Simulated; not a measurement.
# P4Cr, HSE06: a self-consistent calculation at fixed positions

Program: an electronic-structure code (development build), plane waves with its own PAW datasets. The cell is a crystal's, with a point defect. It was generated, and needn't be a real material.

## Input

Lengths are in Å, energies in eV and positions fractional. Keys for the starting density, mixing and convergence are left out.

```yaml
crystal:
  lattice:
    - [0.055869, 3.041735, 0.019521]
    - [4.073655, -1.445249, 0.032655]
    - [-0.649669, 1.469793, -6.24893]
  atoms:
    - { symbol: P, position: [0.596891, 0.79559, 0.602952] }
    - { symbol: P, position: [0.397108, 0.209552, 0.398234] }
    - { symbol: P, position: [0.117994, 0.252718, 0.971773] }
    - { symbol: P, position: [0.860328, 0.73939, 0.028239] }
    - { symbol: Cr, position: [0.825683, 0.369811, 0.6931] }
kpoints:
  mp_grid: { grid: [5, 3, 2], shift: [0, 0, 0] }
magnetization:
  spin_polarized: false
scf:
  occupations: { method: fermi_dirac }
hamiltonian:
  pseudopotentials: { kind: paw }
  xc: hse06
basis:
  ecutwfc: 420
```

## Result

The hybrid ran on the mesh above. Its free energy and density were then corrected to a 6×5×3 mesh, by adding the change that a PBE run showed between the two meshes.

- Free energy: -6398.5966 eV per cell, -1279.7193 eV per atom (its zero depends on the PAW datasets)
- Valence electrons: 34
- k-points at the start of the run: 16
- Spin: not polarised

Electrons near each atom are the smooth valence density's integral over a sphere (radii in Å: P 1.39, Cr 1.40). The spheres may overlap, only waves up to 11 Å⁻¹ are summed, and the values aren't ionic charges.

| Atom | Electrons |
|---|---|
| P 1 | 4.53 |
| P 2 | 4.34 |
| P 3 | 4.77 |
| P 4 | 4.58 |
| Cr 5 | 14.00 |

Long-wave Fourier components of the smooth valence density, as the integral over the cell of the density times exp(-iG·r), in electrons:

| h k l | d, Å | Re | Im |
|---|---|---|---|
| 0 0 1 | 6.251 | -2.96 | 11.8 |
| 0 1 0 | 4.071 | -6.35 | -8.07 |
| 0 1 -1 | 3.611 | -3.98 | 9.31 |
| 0 1 1 | 3.242 | 6.54 | -3.66 |
| 0 0 2 | 3.126 | -2.89 | -6.34 |
| 1 0 0 | 2.841 | 3.84 | 8.13 |
| 1 0 1 | 2.776 | -5.74 | 1.23 |
| 1 -1 1 | 2.764 | 4.52 | -7.09 |
| 1 -1 0 | 2.730 | -5.64 | -2.29 |
| 0 1 -2 | 2.633 | 5.45 | 0.78 |
| 1 0 -1 | 2.431 | 8.22 | -5.79 |
| 1 -1 2 | 2.365 | 6.52 | 6.54 |
| 0 1 2 | 2.349 | 2.38 | 7.53 |
| 1 0 2 | 2.313 | 3.69 | -7.25 |

This state isn't known to be the ground state. Spin polarisation was switched off, and a magnetic state may lie much lower.
